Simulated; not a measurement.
# Ag3N3As, a composed functional: a self-consistent calculation at fixed positions

Program: an electronic-structure code (development build), plane waves with its own PAW datasets. The cell is a known structure type with other elements put in, then strained and with its atoms displaced. It was generated, and needn't be a real material.

## Input

Lengths are in Å, energies in eV and positions fractional. Keys for the starting density, mixing and convergence are left out.

```yaml
crystal:
  lattice:
    - [4.083482, 2.333478, 2.18955]
    - [-3.988912, 2.416699, 1.891911]
    - [0.119357, -4.638495, 1.906154]
  atoms:
    - { symbol: Ag, position: [0.195518, 0.229994, 0.606516] }
    - { symbol: Ag, position: [0.601218, 0.242932, 0.259566] }
    - { symbol: Ag, position: [0.161219, 0.594338, 0.174535] }
    - { symbol: "N", position: [0.655086, 0.659586, 0.046117] }
    - { symbol: "N", position: [0.044764, 0.720062, 0.68344] }
    - { symbol: "N", position: [0.639688, 0.05291, 0.623229] }
    - { symbol: As, position: [0.746171, 0.78824, 0.811808] }
kpoints:
  mp_grid: { grid: [4, 4, 4], shift: [0.5, 0.0, 0.0] }
magnetization:
  spin_polarized: false
scf:
  occupations: { method: gaussian, width: 0.029 }
  lower_state_search: "off"
hamiltonian:
  pseudopotentials: { kind: paw }
  xc: { exchange: { pbe: 0.88, rpbe: 0.12 }, correlation: pbesol }
basis:
  ecutwfc: 420
```

## Result

- Free energy: -28810.6046 eV per cell, -4115.8007 eV per atom (its zero depends on the PAW datasets)
- Energy extrapolated to zero smearing: -28810.6028 eV per cell
- Valence electrons: 87
- k-points at the start of the run: 32
- Spin: not polarised

Electrons near each atom are the smooth valence density's integral over a sphere (radii in Å: Ag 1.40, N 1.02, As 1.40). The spheres may overlap, only waves up to 11 Å⁻¹ are summed, and the values aren't ionic charges.

| Atom | Electrons |
|---|---|
| Ag 1 | 17.81 |
| Ag 2 | 17.85 |
| Ag 3 | 17.81 |
| N 4 | 4.90 |
| N 5 | 4.56 |
| N 6 | 4.50 |
| As 7 | 15.20 |

Long-wave Fourier components of the smooth valence density, as the integral over the cell of the density times exp(-iG·r), in electrons:

| h k l | d, Å | Re | Im |
|---|---|---|---|
| 1 0 0 | 4.716 | -0.38 | -0.97 |
| 0 1 0 | 4.461 | -6.49 | -4.14 |
| 0 0 1 | 4.461 | -2.14 | -2.90 |
| 0 1 -1 | 4.082 | -0.34 | 6.54 |
| 1 -1 0 | 4.028 | 1.44 | -0.69 |
| 1 0 -1 | 4.003 | 2.88 | 0.32 |
| 1 -1 1 | 3.098 | -12.9 | 32.8 |
| 1 1 -1 | 3.075 | -12.9 | 27.7 |
| 1 -1 -1 | 2.892 | 2.65 | -27.7 |
| 1 0 1 | 2.795 | -5.09 | 16.6 |
| 1 1 0 | 2.787 | -14.9 | 21.6 |
| 0 1 1 | 2.663 | -16.2 | 30.7 |
| 2 -1 0 | 2.477 | 9.06 | 10.1 |
| 2 0 -1 | 2.465 | 11.0 | 11.4 |

This state isn't known to be the ground state.
